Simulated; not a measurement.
# Bi2O2I2, r2SCAN: a self-consistent calculation at fixed positions

Program: an electronic-structure code (development build), plane waves with its own PAW datasets. The cell is a slab in vacuum. It was generated, and needn't be a real material.

## Input

Lengths are in Å, energies in eV and positions fractional. Keys for the starting density, mixing and convergence are left out.

```yaml
crystal:
  lattice:
    - [4.109658, 0.0, 0.0]
    - [-0.350453, 10.273946, 0.0]
    - [0.0, 0.0, 15.559081]
  atoms:
    - { symbol: Bi, position: [0.002971, 0.20908, 0.111518] }
    - { symbol: Bi, position: [0.493695, 0.903392, 0.051903] }
    - { symbol: O, position: [0.982402, 0.017608, 0.01563] }
    - { symbol: O, position: [0.494401, 0.097432, 0.142377] }
    - { symbol: I, position: [0.990941, 0.825968, 0.225316] }
    - { symbol: I, position: [0.481707, 0.466808, 0.184431] }
kpoints:
  mp_grid: { grid: [5, 2, 1], shift: [0.0, 0.5, 0.0] }
magnetization:
  spin_polarized: false
scf:
  occupations: { method: fermi_dirac, width: 0.0182 }
  lower_state_search: "off"
hamiltonian:
  pseudopotentials: { kind: paw }
  xc: r2scan
basis:
  ecutwfc: 500
```

## Result

- Free energy: -41012.3968 eV per cell, -6835.3995 eV per atom (its zero depends on the PAW datasets)
- Energy extrapolated to zero smearing: -41012.3968 eV per cell
- Valence electrons: 76
- k-points at the start of the run: 5
- Spin: not polarised

Electrons near each atom are the smooth valence density's integral over a sphere (radii in Å: Bi 1.40, O 0.95, I 1.40). The spheres may overlap, only waves up to 11 Å⁻¹ are summed, and the values aren't ionic charges.

| Atom | Electrons |
|---|---|
| Bi 1 | 12.42 |
| Bi 2 | 12.44 |
| O 3 | 5.51 |
| O 4 | 5.49 |
| I 5 | 15.00 |
| I 6 | 15.02 |

Long-wave Fourier components of the smooth valence density, as its integral over the cell times exp(-iG·r), in electrons:

| h k l | d, Å | Re | Im |
|---|---|---|---|
| 0 0 1 | 15.559 | 43.6 | -51.0 |
| 0 1 0 | 10.274 | 17.2 | 1.46 |
| 0 1 1 | 8.573 | 19.1 | -7.57 |
| 0 1 -1 | 8.573 | 14.5 | -1.60 |
| 0 0 2 | 7.779 | -8.45 | -44.1 |
| 0 1 2 | 6.202 | 7.60 | -13.1 |
| 0 1 -2 | 6.202 | 25.5 | -0.59 |
| 0 0 3 | 5.186 | -18.8 | -6.44 |
| 0 2 0 | 5.137 | 6.39 | 15.8 |
| 0 2 1 | 4.878 | 18.7 | 4.49 |
| 0 2 -1 | 4.878 | -5.16 | 5.95 |
| 0 1 3 | 4.630 | -0.69 | -3.78 |
| 0 1 -3 | 4.630 | 29.6 | 20.2 |
| 0 2 2 | 4.287 | 8.21 | -9.28 |

This state isn't known to be the ground state.
